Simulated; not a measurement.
# VO2Li, PBE: a self-consistent calculation at fixed positions

Program: an electronic-structure code (development build), plane waves with its own PAW datasets. The cell is a slab in vacuum. It was generated, and needn't be a real material.

## Input

Lengths are in Å, energies in eV and positions fractional. Keys for the starting density, mixing and convergence are left out.

```yaml
crystal:
  lattice:
    - [4.918194, 0.0, 0.0]
    - [-0.952065, 5.175379, 0.0]
    - [0.0, 0.0, 18.22979291]
  atoms:
    - { symbol: V, position: [0.646654, 0.457385, 0.49236868], spin: 2.0 }
    - { symbol: O, position: [0.035568, 0.691052, 0.50640855] }
    - { symbol: O, position: [0.325427, 0.254519, 0.4662697] }
    - { symbol: Li, position: [0.420056, 0.953369, 0.5337303] }
kpoints:
  mp_grid: { grid: [4, 4, 1], shift: [0.0, 0.0, 0.0] }
magnetization:
  spin_polarized: true
scf:
  occupations: { method: cold, width: 0.2087 }
hamiltonian:
  pseudopotentials: { kind: paw }
  xc: pbe
efield:
  axis: 3
  dipole_correction: true
  amplitude: 0.155
basis:
  ecutwfc: 420
```

## Result

- Free energy: -4248.7415 eV per cell, -1062.1854 eV per atom (its zero depends on the PAW datasets)
- Energy extrapolated to zero smearing: -4248.7501 eV per cell
- Valence electrons: 28
- k-points at the start of the run: 10
- Spin: collinear
- Total spin moment of the cell: about 2.0 μB

Electrons near each atom are the smooth valence density's integral over a sphere (radii in Å: V 1.40, O 0.95, Li 1.40). The spheres may overlap, only waves up to 11 Å⁻¹ are summed, and the values aren't ionic charges. The spin moments are the program's own, from other spheres that don't overlap.

| Atom | Electrons | Spin moment, μB |
|---|---|---|
| V 1 | 12.14 | 1.42 |
| O 2 | 5.42 | -0.27 |
| O 3 | 5.52 | -0.19 |
| Li 4 | 2.54 | 0.01 |

Long-wave Fourier components of the smooth valence density, as its integral over the cell times exp(-iG·r), in electrons:

| h k l | d, Å | Re | Im |
|---|---|---|---|
| 0 0 1 | 18.230 | -27.4 | -1.11 |
| 0 0 2 | 9.115 | 25.9 | 2.12 |
| 0 0 3 | 6.077 | -23.5 | -2.93 |
| 0 1 0 | 5.175 | -10.3 | -2.51 |
| 0 1 1 | 4.979 | 8.60 | 3.19 |
| 0 1 -1 | 4.979 | 11.9 | 1.57 |
| 1 0 0 | 4.837 | -5.10 | 0.93 |
| 1 0 1 | 4.675 | 4.53 | -0.32 |
| 1 0 -1 | 4.675 | 5.40 | -1.77 |
| 0 0 4 | 4.557 | 20.6 | 3.47 |
| 0 1 2 | 4.500 | -6.85 | -3.57 |
| 0 1 -2 | 4.500 | -13.1 | -0.43 |
| 1 0 2 | 4.273 | -3.79 | -0.01 |
| 1 0 -2 | 4.273 | -5.37 | 2.74 |

This state isn't known to be the ground state.
